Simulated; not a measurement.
# NSb, a composed functional: a self-consistent calculation at fixed positions

Program: an electronic-structure code (development build), plane waves with its own PAW datasets. The cell is a known structure type with other elements put in, then strained and with its atoms displaced. It was generated, and needn't be a real material.

## Input

Lengths are in Å, energies in eV and positions fractional. Keys for the starting density, mixing and convergence are left out.

```yaml
crystal:
  lattice:
    - [1.843759, 3.176146, -0.019255]
    - [-1.888904, 3.20221, 0.0304]
    - [-0.02951, -2.120344, 3.288844]
  atoms:
    - { symbol: "N", position: [0.949359, 0.079685, 0.992187] }
    - { symbol: Sb, position: [0.410596, 0.529976, 0.414112] }
kpoints:
  mp_grid: { grid: [6, 6, 6], shift: [0.5, 0.5, 0.5] }
magnetization:
  spin_polarized: false
scf:
  occupations: { method: fermi_dirac }
  lower_state_search: "off"
hamiltonian:
  pseudopotentials: { kind: paw }
  xc: { exchange: slater, correlation: pbe }
basis:
  ecutwfc: 420
```

## Result

- Free energy: -6642.8868 eV per cell, -3321.4434 eV per atom (its zero depends on the PAW datasets)
- Energy extrapolated to zero smearing: -6642.8799 eV per cell
- Valence electrons: 20
- k-points at the start of the run: 108
- Spin: not polarised

Electrons near each atom are the smooth valence density's integral over a sphere (radii in Å: N 1.02, Sb 1.40). The spheres may overlap, only waves up to 11 Å⁻¹ are summed, and the values aren't ionic charges.

| Atom | Electrons |
|---|---|
| N 1 | 4.37 |
| Sb 2 | 12.71 |

Long-wave Fourier components of the smooth valence density, as its integral over the cell times exp(-iG·r), in electrons:

| h k l | d, Å | Re | Im |
|---|---|---|---|
| 0 0 1 | 3.292 | -4.49 | -4.63 |
| 0 1 0 | 3.102 | -5.84 | 0.06 |
| 1 1 -1 | 3.032 | -5.46 | 0.70 |
| 1 0 0 | 3.026 | -4.31 | -3.65 |
| 1 0 -1 | 2.713 | 10.9 | 0.99 |
| 1 1 0 | 2.683 | 10.3 | 2.32 |
| 0 1 -1 | 2.679 | 8.46 | -6.81 |
| 0 1 1 | 1.988 | 7.16 | 1.18 |
| 1 1 -2 | 1.949 | 6.07 | -4.19 |
| 1 0 1 | 1.935 | 4.20 | 5.66 |
| 1 -1 0 | 1.866 | 5.07 | 4.87 |
| 1 2 -1 | 1.858 | 6.24 | -2.95 |
| 2 1 -1 | 1.836 | 6.45 | 2.17 |
| 1 0 -2 | 1.697 | -2.89 | 2.65 |

This state isn't known to be the ground state.
